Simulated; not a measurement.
# Sc2F2Bi2S4, RPBE: a self-consistent calculation at fixed positions

Program: an electronic-structure code (development build), plane waves with its own PAW datasets. The cell is a known structure type with other elements put in, then strained and with its atoms displaced. It was generated, and needn't be a real material.

## Input

Lengths are in Å, energies in eV and positions fractional. Keys for the starting density, mixing and convergence are left out.

```yaml
crystal:
  lattice:
    - [3.861815, 0.006632, 0.007955]
    - [0.006632, 3.835984, -0.003598]
    - [0.026942, -0.012185, 12.947498]
  atoms:
    - { symbol: Sc, position: [0.279393, 0.25418, 0.097566] }
    - { symbol: Sc, position: [0.746932, 0.778007, 0.897778] }
    - { symbol: F, position: [0.751824, 0.300013, 0.985731] }
    - { symbol: F, position: [0.243601, 0.815695, 0.997835] }
    - { symbol: Bi, position: [0.31874, 0.280641, 0.64594] }
    - { symbol: Bi, position: [0.741727, 0.746614, 0.37862] }
    - { symbol: S, position: [0.230252, 0.253758, 0.376665] }
    - { symbol: S, position: [0.760935, 0.764326, 0.621258] }
    - { symbol: S, position: [0.242036, 0.358333, 0.804139] }
    - { symbol: S, position: [0.646688, 0.686611, 0.184536] }
kpoints:
  mp_grid: { grid: [5, 5, 2], shift: [0.5, 0.5, 0.0] }
magnetization:
  spin_polarized: false
scf:
  occupations: { method: fermi_dirac }
  lower_state_search: "off"
hamiltonian:
  pseudopotentials: { kind: paw }
  xc: rpbe
basis:
  ecutwfc: 420
```

## Result

- Free energy: -34352.7813 eV per cell, -3435.2781 eV per atom (its zero depends on the PAW datasets)
- Energy extrapolated to zero smearing: -34352.6269 eV per cell
- Valence electrons: 90
- k-points at the start of the run: 26
- Spin: not polarised

Electrons near each atom are the smooth valence density's integral over a sphere (radii in Å: Sc 1.40, F 0.96, Bi 1.40, S 1.32). The spheres may overlap, only waves up to 11 Å⁻¹ are summed, and the values aren't ionic charges.

| Atom | Electrons |
|---|---|
| Sc 1 | 9.45 |
| Sc 2 | 9.42 |
| F 3 | 6.75 |
| F 4 | 6.75 |
| Bi 5 | 13.21 |
| Bi 6 | 12.80 |
| S 7 | 5.38 |
| S 8 | 5.41 |
| S 9 | 5.78 |
| S 10 | 5.42 |

Long-wave Fourier components of the smooth valence density, as its integral over the cell times exp(-iG·r), in electrons:

| h k l | d, Å | Re | Im |
|---|---|---|---|
| 0 0 1 | 12.947 | 7.62 | 2.51 |
| 0 0 2 | 6.474 | 9.16 | 1.38 |
| 0 0 3 | 4.316 | 22.0 | -2.89 |
| 1 0 0 | 3.862 | -7.25 | 0.24 |
| 0 1 0 | 3.836 | -3.99 | 0.38 |
| 1 0 1 | 3.705 | 6.03 | -1.73 |
| 1 0 -1 | 3.696 | -4.97 | -1.64 |
| 0 1 -1 | 3.680 | -5.37 | 0.01 |
| 0 1 1 | 3.676 | 7.71 | -2.25 |
| 1 0 2 | 3.323 | -18.0 | 8.70 |
| 1 0 -2 | 3.311 | 21.8 | -3.00 |
| 0 1 -2 | 3.303 | 22.6 | 0.32 |
| 0 1 2 | 3.297 | -15.3 | 3.83 |
| 0 0 4 | 3.237 | -21.2 | 6.56 |

This state isn't known to be the ground state.
